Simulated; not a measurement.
# HoAu, PBE: a self-consistent calculation at fixed positions

Program: an electronic-structure code (development build), plane waves with its own PAW datasets. The cell is a known structure type with other elements put in, at an estimated volume. It was generated, and needn't be a real material.

## Input

Lengths are in Å, energies in eV and positions fractional. Keys for the starting density, mixing and convergence are left out.

```yaml
crystal:
  lattice:
    - [3.544419, 0.0, 0.0]
    - [0.0, 3.544419, 0.0]
    - [0.0, 0.0, 3.544419]
  atoms:
    - { symbol: Ho, position: [0.5, 0.5, 0.5] }
    - { symbol: Au, position: [0.0, 0.0, 0.0] }
kpoints:
  mp_grid: { grid: [5, 5, 5], shift: [0.5, 0.5, 0.5] }
magnetization:
  spin_polarized: false
scf:
  occupations: { method: fermi_dirac }
  lower_state_search: "off"
hamiltonian:
  pseudopotentials: { kind: paw }
  xc: pbe
basis:
  ecutwfc: 420
```

## Result

- Free energy: -24468.0741 eV per cell, -12234.0371 eV per atom (its zero depends on the PAW datasets)
- Energy extrapolated to zero smearing: -24467.7344 eV per cell
- Valence electrons: 40
- k-points at the start of the run: 10
- Spin: not polarised

Electrons near each atom are the smooth valence density's integral over a sphere (radii in Å: Ho 1.40, Au 1.40). The spheres may overlap, only waves up to 11 Å⁻¹ are summed, and the values aren't ionic charges.

| Atom | Electrons |
|---|---|
| Ho 1 | 19.01 |
| Au 2 | 17.92 |

Long-wave Fourier components of the smooth valence density, as its integral over the cell times exp(-iG·r), in electrons:

| h k l | d, Å | Re | Im |
|---|---|---|---|
| 0 0 1 | 3.544 | -1.69 | 0.00 |
| 0 1 0 | 3.544 | -1.69 | 0.00 |
| 1 0 0 | 3.544 | -1.69 | 0.00 |
| 0 1 1 | 2.506 | 21.6 | 0.00 |
| 0 1 -1 | 2.506 | 21.6 | 0.00 |
| 1 0 1 | 2.506 | 21.6 | 0.00 |
| 1 0 -1 | 2.506 | 21.6 | 0.00 |
| 1 1 0 | 2.506 | 21.6 | 0.00 |
| 1 -1 0 | 2.506 | 21.6 | 0.00 |
| 1 1 1 | 2.046 | -2.52 | 0.00 |
| 1 1 -1 | 2.046 | -2.52 | 0.00 |
| 1 -1 1 | 2.046 | -2.52 | 0.00 |
| 1 -1 -1 | 2.046 | -2.52 | 0.00 |
| 0 0 2 | 1.772 | 13.6 | 0.00 |

This state isn't known to be the ground state.
